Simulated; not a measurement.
# Mg2S2O8, r2SCAN: a self-consistent calculation at fixed positions

Program: an electronic-structure code (development build), plane waves with its own PAW datasets. The cell is strained, with displaced atoms. It was generated, and needn't be a real material.

## Input

Lengths are in Å, energies in eV and positions fractional. Keys for the starting density, mixing and convergence are left out.

```yaml
crystal:
  lattice:
    - [2.57603, 3.93368, -0.004602]
    - [2.681928, -4.003261, -0.026026]
    - [0.038443, -0.017669, -6.587876]
  atoms:
    - { symbol: Mg, position: [0.006781, 0.006835, 0.007654] }
    - { symbol: Mg, position: [0.001327, 0.004164, 0.502249] }
    - { symbol: S, position: [0.37366, 0.67224, 0.758127] }
    - { symbol: S, position: [0.647171, 0.349648, 0.256576] }
    - { symbol: O, position: [0.250109, 0.74889, 0.931699] }
    - { symbol: O, position: [0.759992, 0.263564, 0.446353] }
    - { symbol: O, position: [0.758176, 0.240172, 0.067673] }
    - { symbol: O, position: [0.254433, 0.740149, 0.552251] }
    - { symbol: O, position: [0.713618, 0.77946, 0.759242] }
    - { symbol: O, position: [0.323179, 0.248296, 0.249096] }
    - { symbol: O, position: [0.784071, 0.701876, 0.248265] }
    - { symbol: O, position: [0.207387, 0.281163, 0.75849] }
kpoints:
  mp_grid: { grid: [4, 4, 3], shift: [0.5, 0.0, 0.0] }
magnetization:
  spin_polarized: false
scf:
  occupations: { method: gaussian, width: 0.027 }
  lower_state_search: "off"
hamiltonian:
  pseudopotentials: { kind: paw }
  xc: r2scan
basis:
  ecutwfc: 500
```

## Result

- Free energy: -10216.2366 eV per cell, -851.3530 eV per atom (its zero depends on the PAW datasets)
- Energy extrapolated to zero smearing: -10216.2366 eV per cell
- Valence electrons: 80
- k-points at the start of the run: 24
- Spin: not polarised

Electrons near each atom are the smooth valence density's integral over a sphere (radii in Å: Mg 1.40, S 1.32, O 0.95). The spheres may overlap, only waves up to 11 Å⁻¹ are summed, and the values aren't ionic charges.

| Atom | Electrons |
|---|---|
| Mg 1 | 9.50 |
| Mg 2 | 9.27 |
| S 3 | 9.32 |
| S 4 | 9.91 |
| O 5 | 6.09 |
| O 6 | 5.99 |
| O 7 | 5.94 |
| O 8 | 5.88 |
| O 9 | 6.00 |
| O 10 | 6.10 |
| O 11 | 5.91 |
| O 12 | 5.76 |

Long-wave Fourier components of the smooth valence density, as the integral over the cell of the density times exp(-iG·r), in electrons:

| h k l | d, Å | Re | Im |
|---|---|---|---|
| 0 0 1 | 6.588 | 0.36 | -0.31 |
| 0 1 0 | 4.437 | 10.2 | -0.63 |
| 1 0 0 | 4.330 | 10.9 | 0.36 |
| 1 -1 0 | 3.967 | 11.4 | 0.63 |
| 0 1 1 | 3.701 | -11.6 | 1.45 |
| 0 1 -1 | 3.659 | 13.4 | -1.27 |
| 1 0 1 | 3.629 | 12.2 | 0.22 |
| 1 0 -1 | 3.607 | -12.1 | -0.91 |
| 1 -1 -1 | 3.406 | 14.5 | 0.55 |
| 1 -1 1 | 3.391 | -12.7 | 0.51 |
| 0 0 2 | 3.294 | 4.29 | 0.53 |
| 0 1 2 | 2.661 | 14.9 | -1.65 |
| 1 0 2 | 2.630 | 17.7 | -1.84 |
| 0 1 -2 | 2.629 | 17.2 | 0.89 |

This state isn't known to be the ground state.
